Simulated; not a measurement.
# K2AgC2, a composed functional: a self-consistent calculation at fixed positions

Program: an electronic-structure code (development build), plane waves with its own PAW datasets. The cell is a known structure type with other elements put in, at an estimated volume. It was generated, and needn't be a real material.

## Input

Lengths are in Å, energies in eV and positions fractional. Keys for the starting density, mixing and convergence are left out.

```yaml
crystal:
  lattice:
    - [2.696757, 4.67092, 0.0]
    - [-2.696757, 4.67092, 0.0]
    - [0.0, 0.0, 5.080852]
  atoms:
    - { symbol: K, position: [0.3333, 0.3334, 0.2736] }
    - { symbol: K, position: [0.6667, 0.6666, 0.7264] }
    - { symbol: Ag, position: [0.0, 0.0, 0.0] }
    - { symbol: C, position: [0.0, 0.0, 0.3811] }
    - { symbol: C, position: [0.0, 0.0, 0.6189] }
kpoints:
  mp_grid: { grid: [4, 4, 4], shift: [0.0, 0.0, 0.5] }
magnetization:
  spin_polarized: false
scf:
  occupations: { method: cold, width: 0.1212 }
  lower_state_search: "off"
hamiltonian:
  pseudopotentials: { kind: paw }
  xc: { exchange: r2scan, correlation: pbesol }
basis:
  ecutwfc: 500
```

## Result

- Free energy: -11207.3576 eV per cell, -2241.4715 eV per atom (its zero depends on the PAW datasets)
- Energy extrapolated to zero smearing: -11207.3584 eV per cell
- Valence electrons: 45
- k-points at the start of the run: 20
- Spin: not polarised

Electrons near each atom are the smooth valence density's integral over a sphere (radii in Å: K 1.40, Ag 1.40, C 1.06). The spheres may overlap, only waves up to 11 Å⁻¹ are summed, and the values aren't ionic charges.

| Atom | Electrons |
|---|---|
| K 1 | 7.83 |
| K 2 | 7.83 |
| Ag 3 | 18.57 |
| C 4 | 4.47 |
| C 5 | 4.47 |

Long-wave Fourier components of the smooth valence density, as its integral over the cell times exp(-iG·r), in electrons:

| h k l | d, Å | Re | Im |
|---|---|---|---|
| 0 0 1 | 5.081 | 9.34 | 0.00 |
| 0 1 0 | 4.671 | 15.8 | 0.00 |
| 1 0 0 | 4.671 | 15.8 | 0.00 |
| 1 1 0 | 4.671 | 15.8 | 0.00 |
| 0 1 1 | 3.439 | 0.96 | 0.00 |
| 0 1 -1 | 3.439 | 20.3 | 0.00 |
| 1 0 1 | 3.439 | 0.95 | 0.00 |
| 1 0 -1 | 3.439 | 20.3 | 0.00 |
| 1 1 1 | 3.439 | 20.3 | 0.00 |
| 1 1 -1 | 3.439 | 0.95 | 0.00 |
| 1 -1 0 | 2.697 | 24.7 | 0.00 |
| 1 2 0 | 2.697 | 24.7 | 0.00 |
| 2 1 0 | 2.697 | 24.7 | 0.00 |
| 0 0 2 | 2.540 | 3.11 | 0.00 |

This state isn't known to be the ground state.
